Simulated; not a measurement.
# Au2O2Cs6, a composed functional: a self-consistent calculation at fixed positions

Program: an electronic-structure code (development build), plane waves with its own PAW datasets. The cell matches entry 1510109 of the Crystallography Open Database, at 0.996 times its volume per atom.

## Input

Lengths are in Å, energies in eV and positions fractional. Keys for the starting density, mixing and convergence are left out.

```yaml
crystal:
  lattice:
    - [7.819781, 0.0, 0.0]
    - [-3.90989, 6.77213, 0.0]
    - [0.0, 0.0, 7.050786]
  atoms:
    - { symbol: Au, position: [0.6667, 0.3333, 0.25] }
    - { symbol: Au, position: [0.3334, 0.6667, 0.75] }
    - { symbol: O, position: [0.0, 0.0, 0.0] }
    - { symbol: O, position: [0.0, 0.0, 0.5] }
    - { symbol: Cs, position: [0.1598, 0.3196, 0.25] }
    - { symbol: Cs, position: [0.8402, 0.1598, 0.75] }
    - { symbol: Cs, position: [0.6804, 0.8402, 0.25] }
    - { symbol: Cs, position: [0.8402, 0.6804, 0.75] }
    - { symbol: Cs, position: [0.1598, 0.8402, 0.25] }
    - { symbol: Cs, position: [0.3196, 0.1598, 0.75] }
kpoints:
  mp_grid: { grid: [2, 2, 2], shift: [0, 0, 0] }
magnetization:
  spin_polarized: false
scf:
  occupations: { method: cold, width: 0.0404 }
hamiltonian:
  pseudopotentials: { kind: paw }
  xc:
    exchange: pbe
    correlation: pbe
    exx: { coeff: 0.302, omega: 0.151 }
basis:
  ecutwfc: 420
```

## Result

The hybrid ran on the mesh above. Its free energy and density were then corrected to a 3×3×3 mesh, by adding the change that a PBE run showed between the two meshes.

- Free energy: -61502.4289 eV per cell, -6150.2429 eV per atom (its zero depends on the PAW datasets)
- Valence electrons: 104
- k-points at the start of the run: 6
- Spin: not polarised

Electrons near each atom are the smooth valence density's integral over a sphere (radii in Å: Au 1.40, O 0.95, Cs 1.40). The spheres may overlap, only waves up to 11 Å⁻¹ are summed, and the values aren't ionic charges.

| Atom | Electrons |
|---|---|
| Au 1 | 17.79 |
| Au 2 | 17.79 |
| O 3 | 5.60 |
| O 4 | 5.60 |
| Cs 5 | 6.71 |
| Cs 6 | 6.72 |
| Cs 7 | 6.72 |
| Cs 8 | 6.71 |
| Cs 9 | 6.72 |
| Cs 10 | 6.72 |

Long-wave Fourier components of the smooth valence density, as its integral over the cell times exp(-iG·r), in electrons:

| h k l | d, Å | Re | Im |
|---|---|---|---|
| 0 1 0 | 6.772 | 3.92 | 0.00 |
| 1 0 0 | 6.772 | 3.91 | 0.01 |
| 1 -1 0 | 6.772 | 3.91 | 0.01 |
| 0 1 1 | 4.884 | -18.5 | 0.00 |
| 0 1 -1 | 4.884 | 18.5 | 0.00 |
| 1 0 1 | 4.884 | 18.5 | -0.01 |
| 1 0 -1 | 4.884 | -18.5 | 0.01 |
| 1 -1 1 | 4.884 | -18.5 | 0.01 |
| 1 -1 -1 | 4.884 | 18.5 | -0.01 |
| 1 1 0 | 3.910 | 30.6 | -0.01 |
| 1 -2 0 | 3.910 | 30.6 | -0.01 |
| 2 -1 0 | 3.910 | 30.6 | -0.02 |
| 0 0 2 | 3.525 | -40.3 | 0.00 |
| 0 2 0 | 3.386 | -14.1 | 0.00 |

This state isn't known to be the ground state.
